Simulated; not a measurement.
# BaAlSiH, a composed functional: a self-consistent calculation at fixed positions

Program: an electronic-structure code (development build), plane waves with its own PAW datasets. The cell is a known structure type with other elements put in, then strained and with its atoms displaced. It was generated, and needn't be a real material.

## Input

Lengths are in Å, energies in eV and positions fractional. Keys for the starting density, mixing and convergence are left out.

```yaml
crystal:
  lattice:
    - [2.191812, 3.74569, -0.017253]
    - [-2.274968, 3.7937, -0.018452]
    - [0.001439, -0.024748, 5.087064]
  atoms:
    - { symbol: Ba, position: [0.017916, 0.996457, 0.002137] }
    - { symbol: Al, position: [0.706799, 0.654352, 0.583746] }
    - { symbol: Si, position: [0.330259, 0.33989, 0.444844] }
    - { symbol: H, position: [0.647759, 0.662311, 0.925364] }
kpoints:
  mp_grid: { grid: [5, 5, 4], shift: [0.5, 0.0, 0.5] }
magnetization:
  spin_polarized: false
scf:
  occupations: { method: cold, width: 0.1081 }
  lower_state_search: "off"
hamiltonian:
  pseudopotentials: { kind: paw }
  xc: { exchange: r2scan, correlation: pbe }
basis:
  ecutwfc: 500
```

## Result

- Free energy: -7161.5261 eV per cell, -1790.3815 eV per atom (its zero depends on the PAW datasets)
- Energy extrapolated to zero smearing: -7161.5261 eV per cell
- Valence electrons: 18
- k-points at the start of the run: 50
- Spin: not polarised

Electrons near each atom are the smooth valence density's integral over a sphere (radii in Å: Ba 1.40, Al 1.40, Si 1.40, H 0.66). The spheres may overlap, only waves up to 11 Å⁻¹ are summed, and the values aren't ionic charges.

| Atom | Electrons |
|---|---|
| Ba 1 | 7.40 |
| Al 2 | 2.08 |
| Si 3 | 3.23 |
| H 4 | 0.70 |

Long-wave Fourier components of the smooth valence density, as its integral over the cell times exp(-iG·r), in electrons:

| h k l | d, Å | Re | Im |
|---|---|---|---|
| 0 0 1 | 5.087 | 3.36 | 0.25 |
| 0 1 0 | 3.880 | 2.84 | 0.01 |
| 1 0 0 | 3.806 | 3.11 | -0.61 |
| 1 1 0 | 3.769 | 2.92 | -0.31 |
| 0 1 -1 | 3.093 | 5.00 | 1.39 |
| 0 1 1 | 3.077 | 3.17 | 1.05 |
| 1 0 -1 | 3.054 | 4.62 | 0.81 |
| 1 1 -1 | 3.042 | 3.14 | -1.38 |
| 1 0 1 | 3.041 | 2.79 | 0.53 |
| 1 1 1 | 3.014 | 4.77 | -1.65 |
| 0 0 2 | 2.543 | 3.19 | 0.65 |
| 1 -1 0 | 2.233 | 2.21 | -0.12 |
| 1 2 0 | 2.211 | 2.15 | -0.01 |
| 2 1 0 | 2.170 | 1.89 | -0.08 |

This state isn't known to be the ground state.
